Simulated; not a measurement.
# Tm6Sb2Fe, a composed functional: a self-consistent calculation at fixed positions

Program: an electronic-structure code (development build), plane waves with its own PAW datasets. The cell is a crystal's, with a point defect. It was generated, and needn't be a real material.

## Input

Lengths are in Å, energies in eV and positions fractional. Keys for the starting density, mixing and convergence are left out.

```yaml
crystal:
  lattice:
    - [7.965049, -0.107496, 0.068117]
    - [-4.075619, 7.162845, 0.078943]
    - [0.035043, 0.067126, 4.076789]
  atoms:
    - { symbol: Tm, position: [0.320335, 0.631643, 0.972339] }
    - { symbol: Sb, position: [0.675552, 0.358778, 0.95657] }
    - { symbol: Tm, position: [0.185532, 0.9766, 0.046782] }
    - { symbol: Tm, position: [0.740775, 0.809321, 0.037974] }
    - { symbol: Tm, position: [0.964128, 0.222899, 0.015984] }
    - { symbol: Tm, position: [0.624036, 0.004932, 0.520531] }
    - { symbol: Tm, position: [0.385458, 0.349775, 0.48506] }
    - { symbol: Sb, position: [0.956466, 0.620403, 0.46268] }
    - { symbol: Fe, position: [0.01196, 0.027101, 0.507594] }
kpoints:
  mp_grid: { grid: [3, 3, 5], shift: [0.5, 0.5, 0.5] }
magnetization:
  spin_polarized: false
scf:
  occupations: { method: gaussian, width: 0.1548 }
  lower_state_search: "off"
hamiltonian:
  pseudopotentials: { kind: paw }
  xc: { exchange: pbe, correlation: lda }
basis:
  ecutwfc: 420
```

## Result

- Free energy: -95542.6940 eV per cell, -10615.8549 eV per atom (its zero depends on the PAW datasets)
- Energy extrapolated to zero smearing: -95542.2483 eV per cell
- Valence electrons: 184
- k-points at the start of the run: 23
- Spin: not polarised

Electrons near each atom are the smooth valence density's integral over a sphere (radii in Å: Tm 1.40, Sb 1.40, Fe 1.40). The spheres may overlap, only waves up to 11 Å⁻¹ are summed, and the values aren't ionic charges.

| Atom | Electrons |
|---|---|
| Tm 1 | 21.02 |
| Sb 2 | 13.29 |
| Tm 3 | 21.12 |
| Tm 4 | 21.16 |
| Tm 5 | 21.15 |
| Tm 6 | 21.06 |
| Tm 7 | 21.01 |
| Sb 8 | 13.14 |
| Fe 9 | 15.88 |

Long-wave Fourier components of the smooth valence density, as its integral over the cell times exp(-iG·r), in electrons:

| h k l | d, Å | Re | Im |
|---|---|---|---|
| 0 1 0 | 7.104 | 23.3 | -4.05 |
| 1 -1 0 | 7.027 | 23.3 | 16.5 |
| 1 0 0 | 6.867 | 9.60 | 2.72 |
| 1 -2 0 | 4.120 | 14.5 | 11.0 |
| 0 0 1 | 4.075 | 21.8 | -6.64 |
| 1 1 0 | 4.023 | 16.3 | 9.57 |
| 2 -1 0 | 3.981 | -3.72 | -15.3 |
| 0 1 1 | 3.586 | -1.23 | 10.8 |
| 1 0 1 | 3.553 | 11.8 | -11.6 |
| 0 2 0 | 3.552 | 8.31 | 4.67 |
| 1 -1 -1 | 3.526 | 2.03 | 22.9 |
| 1 -1 1 | 3.524 | -9.12 | 5.86 |
| 2 -2 0 | 3.514 | -15.6 | -15.0 |
| 0 1 -1 | 3.486 | -7.71 | 20.7 |

This state isn't known to be the ground state.
